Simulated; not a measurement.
# BaTiO3, a composed functional: a self-consistent calculation at fixed positions

Program: an electronic-structure code (development build), plane waves with its own PAW datasets. The cell matches entry 9016624 of the Crystallography Open Database, at 0.981 times its volume per atom.

## Input

Lengths are in Å, energies in eV and positions fractional. Keys for the starting density, mixing and convergence are left out.

```yaml
crystal:
  lattice:
    - [3.97877352, 0.0, 0.0]
    - [0.01138723, 3.97875365, 0.0]
    - [0.01138723, 0.01135742, 3.97874371]
  atoms:
    - { symbol: Ba, position: [0.0, 0.0, 0.0] }
    - { symbol: Ti, position: [0.4893, 0.4893, 0.4893] }
    - { symbol: O, position: [0.5113, 0.5113, 0.02] }
    - { symbol: O, position: [0.02, 0.5113, 0.5113] }
    - { symbol: O, position: [0.5113, 0.02, 0.5113] }
kpoints:
  mp_grid: { grid: [5, 5, 5], shift: [0.5, 0.5, 0.5] }
magnetization:
  spin_polarized: false
scf:
  occupations: { method: methfessel_paxton, width: 0.1536 }
  lower_state_search: "off"
hamiltonian:
  pseudopotentials: { kind: paw }
  xc: { exchange: { rpbe: 0.87, b88: 0.13 }, correlation: lyp }
basis:
  ecutwfc: 420
```

## Result

- Free energy: -10178.4815 eV per cell, -2035.6963 eV per atom (its zero depends on the PAW datasets)
- Energy extrapolated to zero smearing: -10178.4815 eV per cell
- Valence electrons: 40
- k-points at the start of the run: 19
- Spin: not polarised

Electrons near each atom are the smooth valence density's integral over a sphere (radii in Å: Ba 1.40, Ti 1.40, O 0.95). The spheres may overlap, only waves up to 11 Å⁻¹ are summed, and the values aren't ionic charges.

| Atom | Electrons |
|---|---|
| Ba 1 | 7.47 |
| Ti 2 | 12.00 |
| O 3 | 5.76 |
| O 4 | 5.76 |
| O 5 | 5.76 |

Long-wave Fourier components of the smooth valence density, as its integral over the cell times exp(-iG·r), in electrons:

| h k l | d, Å | Re | Im |
|---|---|---|---|
| 0 1 0 | 3.979 | -8.54 | -0.51 |
| 1 0 0 | 3.979 | -8.54 | -0.51 |
| 0 0 1 | 3.979 | -8.54 | -0.51 |
| 1 1 0 | 2.817 | 5.59 | 2.05 |
| 0 1 1 | 2.817 | 5.59 | 2.05 |
| 1 0 1 | 2.817 | 5.59 | 2.05 |
| 1 -1 0 | 2.809 | 5.50 | 0.00 |
| 0 1 -1 | 2.809 | 5.50 | 0.00 |
| 1 0 -1 | 2.809 | 5.50 | 0.00 |
| 1 1 1 | 2.304 | 6.80 | -4.10 |
| 1 -1 1 | 2.295 | 6.99 | -1.37 |
| 1 1 -1 | 2.295 | 6.99 | -1.37 |
| 1 -1 -1 | 2.295 | 6.99 | 1.37 |
| 0 2 0 | 1.989 | 14.6 | -1.01 |

This state isn't known to be the ground state.
